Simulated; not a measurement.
# Ca2As2Pd2, a composed functional: a self-consistent calculation at fixed positions

Program: an electronic-structure code (development build), plane waves with its own PAW datasets. The cell is a known structure type with other elements put in, then strained and with its atoms displaced. It was generated, and needn't be a real material.

## Input

Lengths are in Å, energies in eV and positions fractional. Keys for the starting density, mixing and convergence are left out.

```yaml
crystal:
  lattice:
    - [4.398392, 0.00372, -0.0034]
    - [-2.195974, 3.813676, -0.004582]
    - [-0.006223, -0.013275, 8.068004]
  atoms:
    - { symbol: Ca, position: [0.012244, 0.007261, 0.004801] }
    - { symbol: Ca, position: [0.989089, 0.003681, 0.511665] }
    - { symbol: As, position: [0.333401, 0.653988, 0.75129] }
    - { symbol: As, position: [0.677307, 0.341625, 0.243373] }
    - { symbol: Pd, position: [0.328249, 0.663089, 0.256437] }
    - { symbol: Pd, position: [0.666183, 0.326415, 0.745687] }
kpoints:
  mp_grid: { grid: [5, 5, 3], shift: [0.0, 0.5, 0.5] }
magnetization:
  spin_polarized: false
scf:
  occupations: { method: fermi_dirac }
  lower_state_search: "off"
hamiltonian:
  pseudopotentials: { kind: paw }
  xc:
    exchange: { pbe: { weight: 1.0, kappa: 0.779, mu: 0.1861 } }
    correlation: lda
basis:
  ecutwfc: 420
```

## Result

- Free energy: -27413.6972 eV per cell, -4568.9495 eV per atom (its zero depends on the PAW datasets)
- Energy extrapolated to zero smearing: -27413.6065 eV per cell
- Valence electrons: 86
- k-points at the start of the run: 38
- Spin: not polarised

Electrons near each atom are the smooth valence density's integral over a sphere (radii in Å: Ca 1.40, As 1.40, Pd 1.40). The spheres may overlap, only waves up to 11 Å⁻¹ are summed, and the values aren't ionic charges.

| Atom | Electrons |
|---|---|
| Ca 1 | 8.40 |
| Ca 2 | 8.40 |
| As 3 | 14.18 |
| As 4 | 14.16 |
| Pd 5 | 17.36 |
| Pd 6 | 17.38 |

Long-wave Fourier components of the smooth valence density, as its integral over the cell times exp(-iG·r), in electrons:

| h k l | d, Å | Re | Im |
|---|---|---|---|
| 0 0 1 | 8.068 | -0.42 | 0.41 |
| 0 0 2 | 4.034 | -37.9 | -1.87 |
| 0 1 0 | 3.816 | -13.0 | -1.09 |
| 1 0 0 | 3.813 | -11.0 | 0.07 |
| 1 -1 0 | 3.808 | -11.9 | 1.15 |
| 0 1 -1 | 3.454 | -4.07 | -1.34 |
| 1 0 -1 | 3.452 | 3.39 | 0.37 |
| 0 1 1 | 3.445 | 4.33 | 0.16 |
| 1 -1 1 | 3.444 | 2.81 | -0.40 |
| 1 0 1 | 3.444 | -3.02 | -1.21 |
| 1 -1 -1 | 3.443 | -2.39 | -2.07 |
| 0 1 -2 | 2.777 | 33.8 | 1.06 |
| 1 0 -2 | 2.775 | 27.8 | 0.78 |
| 1 -1 2 | 2.769 | 28.6 | -1.17 |

This state isn't known to be the ground state.
